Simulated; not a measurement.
# Y2Cs2Ge4O10Se, r2SCAN: a self-consistent calculation at fixed positions

Program: an electronic-structure code (development build), plane waves with its own PAW datasets. The cell is a crystal's, with a point defect. It was generated, and needn't be a real material.

## Input

Lengths are in Å, energies in eV and positions fractional. Keys for the starting density, mixing and convergence are left out.

```yaml
crystal:
  lattice:
    - [4.214424, -0.001641, -0.000185]
    - [-0.003269, 8.386641, -0.040846]
    - [-0.000355, -0.039458, 8.040022]
  atoms:
    - { symbol: "Y", position: [0.012003, 0.004461, 0.486037] }
    - { symbol: "Y", position: [0.957312, 0.498218, 0.486053] }
    - { symbol: Cs, position: [0.976025, 0.994495, 0.984734] }
    - { symbol: Cs, position: [0.008667, 0.488532, 0.994567] }
    - { symbol: Ge, position: [0.500373, 0.258653, 0.270669] }
    - { symbol: Ge, position: [0.485676, 0.745488, 0.265224] }
    - { symbol: Ge, position: [0.51378, 0.24387, 0.73495] }
    - { symbol: Ge, position: [0.495822, 0.760678, 0.741394] }
    - { symbol: O, position: [0.463822, 0.242701, 0.999696] }
    - { symbol: O, position: [0.496539, 0.741484, 0.014848] }
    - { symbol: O, position: [0.477319, 0.981232, 0.335511] }
    - { symbol: O, position: [0.498537, 0.493161, 0.303892] }
    - { symbol: O, position: [0.493765, 0.995289, 0.688421] }
    - { symbol: O, position: [0.491276, 0.50238, 0.687072] }
    - { symbol: O, position: [0.984015, 0.259032, 0.304069] }
    - { symbol: O, position: [0.985396, 0.729298, 0.317343] }
    - { symbol: O, position: [0.992036, 0.248482, 0.686034] }
    - { symbol: O, position: [0.022146, 0.751474, 0.688525] }
    - { symbol: Se, position: [0.539809, 0.700152, 0.482063] }
kpoints:
  mp_grid: { grid: [4, 2, 3], shift: [0.5, 0.0, 0.0] }
magnetization:
  spin_polarized: false
scf:
  occupations: { method: fermi_dirac, width: 0.0602 }
  lower_state_search: "off"
hamiltonian:
  pseudopotentials: { kind: paw }
  xc: r2scan
basis:
  ecutwfc: 500
```

## Result

- Free energy: -47464.8449 eV per cell, -2498.1497 eV per atom (its zero depends on the PAW datasets)
- Energy extrapolated to zero smearing: -47464.8207 eV per cell
- Valence electrons: 172
- k-points at the start of the run: 12
- Spin: not polarised

Electrons near each atom are the smooth valence density's integral over a sphere (radii in Å: Y 1.40, Cs 1.40, Ge 1.40, O 0.95, Se 1.40). The spheres may overlap, only waves up to 11 Å⁻¹ are summed, and the values aren't ionic charges.

| Atom | Electrons |
|---|---|
| Y 1 | 8.57 |
| Y 2 | 8.88 |
| Cs 3 | 6.75 |
| Cs 4 | 6.77 |
| Ge 5 | 12.88 |
| Ge 6 | 14.26 |
| Ge 7 | 12.79 |
| Ge 8 | 13.21 |
| O 9 | 5.58 |
| O 10 | 5.59 |
| O 11 | 5.65 |
| O 12 | 5.71 |
| O 13 | 5.65 |
| O 14 | 5.59 |
| O 15 | 5.63 |
| O 16 | 5.67 |
| O 17 | 5.60 |
| O 18 | 5.61 |
| Se 19 | 16.55 |

Long-wave Fourier components of the smooth valence density, as its integral over the cell times exp(-iG·r), in electrons:

| h k l | d, Å | Re | Im |
|---|---|---|---|
| 0 1 0 | 8.386 | -5.48 | 14.3 |
| 0 0 1 | 8.040 | -30.1 | -2.56 |
| 0 1 -1 | 5.832 | 1.87 | -18.0 |
| 0 1 1 | 5.776 | 5.72 | -8.47 |
| 1 0 0 | 4.214 | -43.5 | 2.68 |
| 0 2 0 | 4.193 | -41.1 | -5.59 |
| 0 0 2 | 4.020 | -25.6 | 7.44 |
| 1 -1 0 | 3.767 | 3.50 | 9.57 |
| 1 1 0 | 3.764 | 2.00 | -15.6 |
| 0 2 -1 | 3.733 | -0.47 | 5.51 |
| 1 0 -1 | 3.733 | 2.46 | -5.67 |
| 1 0 1 | 3.732 | 2.29 | -3.82 |
| 0 2 1 | 3.703 | -1.27 | 8.01 |
| 0 1 -2 | 3.639 | 0.59 | 10.9 |

This state isn't known to be the ground state.
